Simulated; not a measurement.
# IrDy3N, PBEsol: a self-consistent calculation at fixed positions

Program: an electronic-structure code (development build), plane waves with its own PAW datasets. The cell is a known structure type with other elements put in, at an estimated volume. It was generated, and needn't be a real material.

## Input

Lengths are in Å, energies in eV and positions fractional. Keys for the starting density, mixing and convergence are left out.

```yaml
crystal:
  lattice:
    - [4.602395, 0.0, 0.0]
    - [0.0, 4.602395, 0.0]
    - [0.0, 0.0, 4.602395]
  atoms:
    - { symbol: Ir, position: [0.0, 0.0, 0.0] }
    - { symbol: Dy, position: [0.0, 0.5, 0.5] }
    - { symbol: Dy, position: [0.5, 0.0, 0.5] }
    - { symbol: Dy, position: [0.5, 0.5, 0.0] }
    - { symbol: "N", position: [0.5, 0.5, 0.5] }
kpoints:
  mp_grid: { grid: [4, 4, 4], shift: [0.5, 0.5, 0.5] }
magnetization:
  spin_polarized: false
scf:
  occupations: { method: methfessel_paxton, width: 0.0189 }
  lower_state_search: "off"
hamiltonian:
  pseudopotentials: { kind: paw }
  xc: pbesol
basis:
  ecutwfc: 420
```

## Result

- Free energy: -43659.4381 eV per cell, -8731.8876 eV per atom (its zero depends on the PAW datasets)
- Energy extrapolated to zero smearing: -43659.4376 eV per cell
- Valence electrons: 82
- k-points at the start of the run: 4
- Spin: not polarised

Electrons near each atom are the smooth valence density's integral over a sphere (radii in Å: Ir 1.40, Dy 1.40, N 1.02). The spheres may overlap, only waves up to 11 Å⁻¹ are summed, and the values aren't ionic charges.

| Atom | Electrons |
|---|---|
| Ir 1 | 15.76 |
| Dy 2 | 18.09 |
| Dy 3 | 18.09 |
| Dy 4 | 18.09 |
| N 5 | 4.97 |

Long-wave Fourier components of the smooth valence density, as its integral over the cell times exp(-iG·r), in electrons:

| h k l | d, Å | Re | Im |
|---|---|---|---|
| 0 0 1 | 4.602 | -6.84 | 0.00 |
| 0 1 0 | 4.602 | -6.84 | 0.00 |
| 1 0 0 | 4.602 | -6.84 | 0.00 |
| 0 1 1 | 3.254 | 1.07 | 0.00 |
| 0 1 -1 | 3.254 | 1.07 | 0.00 |
| 1 0 1 | 3.254 | 1.07 | 0.00 |
| 1 0 -1 | 3.254 | 1.07 | 0.00 |
| 1 1 0 | 3.254 | 1.07 | 0.00 |
| 1 -1 0 | 3.254 | 1.07 | 0.00 |
| 1 1 1 | 2.657 | 40.2 | 0.00 |
| 1 1 -1 | 2.657 | 40.2 | 0.00 |
| 1 -1 1 | 2.657 | 40.2 | 0.00 |
| 1 -1 -1 | 2.657 | 40.2 | 0.00 |
| 0 0 2 | 2.301 | 40.1 | 0.00 |

This state isn't known to be the ground state.
